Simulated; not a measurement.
# PtSe, PBE: a self-consistent calculation at fixed positions

Program: an electronic-structure code (development build), plane waves with its own PAW datasets. The cell is a known structure type with other elements put in, then strained and with its atoms displaced. It was generated, and needn't be a real material.

## Input

Lengths are in Å, energies in eV and positions fractional. Keys for the starting density, mixing and convergence are left out.

```yaml
crystal:
  lattice:
    - [0.000805, 2.723255, 2.72994]
    - [2.750911, -0.023235, 2.75398]
    - [2.749709, 2.746092, -0.022032]
  atoms:
    - { symbol: Pt, position: [0.090308, 0.02139, 0.919086] }
    - { symbol: Se, position: [0.432532, 0.488002, 0.517774] }
kpoints:
  mp_grid: { grid: [6, 6, 6], shift: [0.0, 0.5, 0.5] }
magnetization:
  spin_polarized: false
scf:
  occupations: { method: fermi_dirac }
  lower_state_search: "off"
hamiltonian:
  pseudopotentials: { kind: paw }
  xc: pbe
basis:
  ecutwfc: 420
```

## Result

- Free energy: -17991.5003 eV per cell, -8995.7502 eV per atom (its zero depends on the PAW datasets)
- Energy extrapolated to zero smearing: -17991.4748 eV per cell
- Valence electrons: 34
- k-points at the start of the run: 108
- Spin: not polarised

Electrons near each atom are the smooth valence density's integral over a sphere (radii in Å: Pt 1.40, Se 1.40). The spheres may overlap, only waves up to 11 Å⁻¹ are summed, and the values aren't ionic charges.

| Atom | Electrons |
|---|---|
| Pt 1 | 16.97 |
| Se 2 | 15.16 |

Long-wave Fourier components of the smooth valence density, as its integral over the cell times exp(-iG·r), in electrons:

| h k l | d, Å | Re | Im |
|---|---|---|---|
| 0 1 0 | 3.194 | 0.17 | -2.42 |
| 0 0 1 | 3.192 | -1.17 | 6.87 |
| 1 1 1 | 3.158 | 0.82 | -6.44 |
| 1 0 0 | 3.157 | -0.63 | -10.7 |
| 1 1 0 | 2.753 | 16.5 | -1.68 |
| 0 1 1 | 2.750 | 19.4 | 3.27 |
| 1 0 1 | 2.746 | 19.5 | 2.51 |
| 0 1 -1 | 1.961 | 12.5 | -2.33 |
| 1 2 1 | 1.946 | 12.6 | 1.38 |
| 1 0 -1 | 1.945 | 9.34 | -1.53 |
| 1 -1 0 | 1.943 | 12.6 | 0.03 |
| 1 1 2 | 1.943 | 13.0 | 3.94 |
| 2 1 1 | 1.928 | 9.46 | 1.26 |
| 1 2 0 | 1.667 | -2.36 | -6.69 |

This state isn't known to be the ground state.
